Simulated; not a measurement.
# BaMg2Nb2Ge2, PBE with spin-orbit coupling: a self-consistent calculation at fixed positions

Program: an electronic-structure code (development build), plane waves with its own PAW datasets. The cell is a known structure type with other elements put in, then strained and with its atoms displaced. It was generated, and needn't be a real material.

## Input

Lengths are in Å, energies in eV and positions fractional. Keys for the starting density, mixing and convergence are left out.

```yaml
crystal:
  lattice:
    - [4.655726, 0.061952, 0.032288]
    - [-2.274211, 4.036362, -0.06312]
    - [0.0253, -2.814146, 8.952567]
  atoms:
    - { symbol: Ba, position: [0.002474, 0.008454, 0.998703] }
    - { symbol: Mg, position: [0.865392, 0.719545, 0.599112] }
    - { symbol: Mg, position: [0.12814, 0.265489, 0.406444] }
    - { symbol: Nb, position: [0.447291, 0.862323, 0.287134], spin: 1, spin_axis: [0.0027, -0.29987, 0.95398] }
    - { symbol: Nb, position: [0.566488, 0.117499, 0.704255], spin: 1, spin_axis: [0.0027, -0.29987, 0.95398] }
    - { symbol: Ge, position: [0.762977, 0.524145, 0.267007] }
    - { symbol: Ge, position: [0.24835, 0.492124, 0.730121] }
kpoints:
  mp_grid: { grid: [5, 5, 2], shift: [0.5, 0.5, 0.0] }
magnetization:
  noncollinear: true
  spin_orbit: true
scf:
  occupations: { method: gaussian, width: 0.0694 }
hamiltonian:
  pseudopotentials: { kind: paw_fr }
  xc: pbe
basis:
  ecutwfc: 420
```

## Result

- Free energy: -27497.3693 eV per cell, -3928.1956 eV per atom (its zero depends on the PAW datasets)
- Energy extrapolated to zero smearing: -27497.3607 eV per cell
- Valence electrons: 84
- k-points at the start of the run: 50
- Spin: spinor wavefunctions
- Total spin moment of the cell: about (0.0, 0.0, 0.0) μB

Electrons near each atom are the smooth valence density's integral over a sphere (radii in Å: Ba 1.40, Mg 1.40, Nb 1.40, Ge 1.40). The spheres may overlap, only waves up to 11 Å⁻¹ are summed, and the values aren't ionic charges. The spin moments are the program's own, under a smooth weight round each atom that overlaps its neighbours', so an atom can show some of a neighbour's spin and they needn't add up to the total.

| Atom | Electrons | Spin moment (x, y, z), μB |
|---|---|---|
| Ba 1 | 7.39 | 0.00, 0.00, 0.00 |
| Mg 2 | 9.03 | 0.00, 0.00, 0.04 |
| Mg 3 | 9.01 | 0.00, 0.00, -0.04 |
| Nb 4 | 11.27 | 0.09, -0.05, -0.82 |
| Nb 5 | 11.27 | -0.07, 0.05, 0.83 |
| Ge 6 | 13.05 | 0.00, 0.00, 0.02 |
| Ge 7 | 13.06 | 0.00, 0.00, -0.02 |

Long-wave Fourier components of the smooth valence density, as its integral over the cell times exp(-iG·r), in electrons:

| h k l | d, Å | Re | Im |
|---|---|---|---|
| 0 0 1 | 8.919 | -16.2 | 0.15 |
| 0 0 2 | 4.459 | -27.3 | -1.40 |
| 1 0 0 | 4.040 | 0.58 | 0.84 |
| 0 1 -1 | 4.033 | 0.95 | -0.22 |
| 1 -1 0 | 3.936 | 0.50 | 1.66 |
| 1 0 -1 | 3.908 | -8.96 | 0.06 |
| 0 1 0 | 3.865 | -7.21 | 1.52 |
| 1 -1 1 | 3.852 | -7.30 | -1.15 |
| 0 1 -2 | 3.511 | 6.71 | -3.02 |
| 1 0 1 | 3.489 | 8.70 | -0.61 |
| 1 -1 -1 | 3.394 | 7.86 | 0.72 |
| 1 0 -2 | 3.247 | 10.2 | -1.58 |
| 1 -1 2 | 3.237 | 8.52 | 0.32 |
| 0 1 1 | 3.201 | 8.98 | 0.13 |

This state isn't known to be the ground state.
